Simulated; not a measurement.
# Ga2Pt2Mn2, a composed functional +U: a self-consistent calculation at fixed positions

Program: an electronic-structure code (development build), plane waves with its own PAW datasets. The cell matches entry 1523336 of the Crystallography Open Database, at 0.992 times its volume per atom.

## Input

Lengths are in Å, energies in eV and positions fractional. Keys for the starting density, mixing and convergence are left out.

```yaml
crystal:
  lattice:
    - [4.316269, 0.0, 0.0]
    - [-2.158134, 3.738, 0.0]
    - [0.0, 0.0, 5.560886]
  atoms:
    - { symbol: Ga, position: [0.3333, 0.6667, 0.75] }
    - { symbol: Ga, position: [0.6666, 0.3333, 0.25] }
    - { symbol: Pt, position: [0.3333, 0.6667, 0.25] }
    - { symbol: Pt, position: [0.6666, 0.3333, 0.75] }
    - { symbol: Mn, position: [0.0, 0.0, 0.0] }
    - { symbol: Mn, position: [0.0, 0.0, 0.5] }
kpoints:
  mp_grid: { grid: [5, 5, 3], shift: [0.0, 0.0, 0.0] }
magnetization:
  spin_polarized: false
scf:
  occupations: { method: fermi_dirac, width: 0.0406 }
  lower_state_search: "off"
hamiltonian:
  pseudopotentials: { kind: paw }
  xc: { exchange: slater, correlation: none }
  hubbard:
    projectors: all-electron-ortho-atomic
    sites: [{ species: Pt, l: d, u_eff: 7.87 }]
basis:
  ecutwfc: 420
```

## Result

- Free energy: -38869.5491 eV per cell, -6478.2582 eV per atom (its zero depends on the PAW datasets)
- Energy extrapolated to zero smearing: -38869.5046 eV per cell
- Valence electrons: 92
- k-points at the start of the run: 18
- Spin: not polarised

Electrons near each atom are the smooth valence density's integral over a sphere (radii in Å: Ga 1.40, Pt 1.40, Mn 1.40). The spheres may overlap, only waves up to 11 Å⁻¹ are summed, and the values aren't ionic charges.

| Atom | Electrons |
|---|---|
| Ga 1 | 12.31 |
| Ga 2 | 12.31 |
| Pt 3 | 17.25 |
| Pt 4 | 17.25 |
| Mn 5 | 14.21 |
| Mn 6 | 14.21 |

Eigenvalues of the Hubbard occupation matrices (for one spin):

- Pt 3 5d: 0.92 0.92 0.92 0.94 0.94
- Pt 4 5d: 0.92 0.92 0.92 0.94 0.94

Long-wave Fourier components of the smooth valence density, as its integral over the cell times exp(-iG·r), in electrons:

| h k l | d, Å | Re | Im |
|---|---|---|---|
| 0 1 0 | 3.738 | 0.26 | 0.00 |
| 1 0 0 | 3.738 | 0.25 | -0.01 |
| 1 -1 0 | 3.738 | 0.25 | -0.01 |
| 0 1 1 | 3.102 | 3.59 | 0.00 |
| 0 1 -1 | 3.102 | -3.59 | 0.00 |
| 1 0 1 | 3.102 | -3.58 | 0.00 |
| 1 0 -1 | 3.102 | 3.58 | 0.00 |
| 1 -1 1 | 3.102 | 3.58 | 0.00 |
| 1 -1 -1 | 3.102 | -3.58 | 0.00 |
| 0 0 2 | 2.780 | -18.0 | 0.00 |
| 0 1 2 | 2.231 | 31.6 | 0.00 |
| 0 1 -2 | 2.231 | 31.6 | 0.00 |
| 1 0 2 | 2.231 | 31.6 | 0.00 |
| 1 0 -2 | 2.231 | 31.6 | 0.00 |

This state isn't known to be the ground state.
